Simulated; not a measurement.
# Cu2Yb2Ge2, r2SCAN: a self-consistent calculation at fixed positions

Program: an electronic-structure code (development build), plane waves with its own PAW datasets. The cell is disordered. It was generated, and needn't be a real material.

## Input

Lengths are in Å, energies in eV and positions fractional. Keys for the starting density, mixing and convergence are left out.

```yaml
crystal:
  lattice:
    - [5.458318, -0.432108, -0.069618]
    - [0.38942, 4.304109, 0.455882]
    - [0.034361, 0.114688, 4.950999]
  atoms:
    - { symbol: Cu, position: [0.253114, 0.247612, 0.750043] }
    - { symbol: Cu, position: [0.072774, 0.774179, 0.599691] }
    - { symbol: Yb, position: [0.777572, 0.30233, 0.436557] }
    - { symbol: Yb, position: [0.315305, 0.686883, 0.117635] }
    - { symbol: Ge, position: [0.516849, 0.782775, 0.610797] }
    - { symbol: Ge, position: [0.805098, 0.741763, 0.98719] }
kpoints:
  mp_grid: { grid: [4, 4, 4], shift: [0.0, 0.0, 0.5] }
magnetization:
  spin_polarized: false
scf:
  occupations: { method: fermi_dirac }
  lower_state_search: standard
hamiltonian:
  pseudopotentials: { kind: paw }
  xc: r2scan
basis:
  ecutwfc: 500
```

## Result

- Free energy: -49480.3764 eV per cell, -8246.7294 eV per atom (its zero depends on the PAW datasets)
- Energy extrapolated to zero smearing: -49480.2829 eV per cell
- Valence electrons: 114
- k-points at the start of the run: 32
- Spin: not polarised

Electrons near each atom are the smooth valence density's integral over a sphere (radii in Å: Cu 1.40, Yb 1.40, Ge 1.40). The spheres may overlap, only waves up to 11 Å⁻¹ are summed, and the values aren't ionic charges.

| Atom | Electrons |
|---|---|
| Cu 1 | 18.52 |
| Cu 2 | 18.82 |
| Yb 3 | 22.13 |
| Yb 4 | 22.20 |
| Ge 5 | 13.35 |
| Ge 6 | 13.12 |

Long-wave Fourier components of the smooth valence density, as the integral over the cell of the density times exp(-iG·r), in electrons:

| h k l | d, Å | Re | Im |
|---|---|---|---|
| 1 0 0 | 5.475 | 2.47 | -10.7 |
| 0 0 1 | 4.911 | -14.8 | 14.1 |
| 0 1 0 | 4.309 | -9.33 | 22.2 |
| 1 0 -1 | 3.672 | -22.0 | -19.2 |
| 1 0 1 | 3.640 | 6.24 | -8.90 |
| 0 1 1 | 3.468 | -0.17 | 27.5 |
| 1 1 0 | 3.405 | 13.3 | -3.02 |
| 1 -1 0 | 3.369 | -10.2 | 1.11 |
| 0 1 -1 | 3.051 | -7.27 | 7.21 |
| 1 1 1 | 2.933 | -19.2 | -21.4 |
| 1 -1 -1 | 2.926 | 9.84 | -14.6 |
| 2 0 0 | 2.738 | -28.6 | 9.93 |
| 1 1 -1 | 2.680 | -9.39 | 33.7 |
| 1 -1 1 | 2.650 | 27.4 | 34.7 |

This state isn't known to be the ground state.
